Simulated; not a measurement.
# Ag8Mg, r2SCAN: a self-consistent calculation at fixed positions

Program: an electronic-structure code (development build), plane waves with its own PAW datasets. The system is an isolated atom, molecule or cluster in a periodic box.

## Input

Lengths are in Å, energies in eV and positions fractional. Keys for the starting density, mixing and convergence are left out.

```yaml
crystal:
  lattice:
    - [12.623561, 0.0, 0.0]
    - [0.0, 12.623561, 0.0]
    - [0.0, 0.0, 12.623561]
  atoms:
    - { symbol: Ag, position: [0.624717772, 0.375282228, 0.375282228] }
    - { symbol: Ag, position: [0.375282228, 0.624717772, 0.375282228] }
    - { symbol: Ag, position: [0.375282228, 0.375282228, 0.624717772] }
    - { symbol: Ag, position: [0.375282228, 0.375282228, 0.375282228] }
    - { symbol: Ag, position: [0.624717772, 0.624717772, 0.624717772] }
    - { symbol: Mg, position: [0.5, 0.5, 0.5] }
    - { symbol: Ag, position: [0.624717772, 0.624717772, 0.375282228] }
    - { symbol: Ag, position: [0.624717772, 0.375282228, 0.624717772] }
    - { symbol: Ag, position: [0.375282228, 0.624717772, 0.624717772] }
kpoints:
  mp_grid: { grid: [1, 1, 1], shift: [0.0, 0.0, 0.0] }
magnetization:
  spin_polarized: false
scf:
  occupations: { method: fermi_dirac }
  lower_state_search: "off"
hamiltonian:
  pseudopotentials: { kind: paw }
  xc: r2scan
basis:
  ecutwfc: 500
```

## Result

- Free energy: -62745.3718 eV per cell, -6971.7080 eV per atom (its zero depends on the PAW datasets)
- Energy extrapolated to zero smearing: -62745.1808 eV per cell
- Valence electrons: 162
- k-points at the start of the run: 1
- Spin: not polarised

Electrons near each atom are the smooth valence density's integral over a sphere (radii in Å: Ag 1.40, Mg 1.40). The spheres may overlap, only waves up to 11 Å⁻¹ are summed, and the values aren't ionic charges.

| Atom | Electrons |
|---|---|
| Ag 1 | 17.88 |
| Ag 2 | 17.88 |
| Ag 3 | 17.88 |
| Ag 4 | 17.88 |
| Ag 5 | 17.88 |
| Mg 6 | 9.04 |
| Ag 7 | 17.88 |
| Ag 8 | 17.88 |
| Ag 9 | 17.88 |

Long-wave Fourier components of the smooth valence density, as its integral over the cell times exp(-iG·r), in electrons:

| h k l | d, Å | Re | Im |
|---|---|---|---|
| 0 0 1 | 12.624 | -115 | 0.00 |
| 0 1 0 | 12.624 | -115 | 0.00 |
| 1 0 0 | 12.624 | -115 | 0.00 |
| 0 1 1 | 8.926 | 82.0 | 0.00 |
| 0 1 -1 | 8.926 | 82.0 | 0.00 |
| 1 0 1 | 8.926 | 82.0 | 0.00 |
| 1 0 -1 | 8.926 | 82.0 | 0.00 |
| 1 1 0 | 8.926 | 82.0 | 0.00 |
| 1 -1 0 | 8.926 | 82.0 | 0.00 |
| 1 1 1 | 7.288 | -59.3 | 0.00 |
| 1 1 -1 | 7.288 | -59.3 | 0.00 |
| 1 -1 1 | 7.288 | -59.3 | 0.00 |
| 1 -1 -1 | 7.288 | -59.3 | 0.00 |
| 0 0 2 | 6.312 | 9.90 | 0.00 |

This state isn't known to be the ground state.
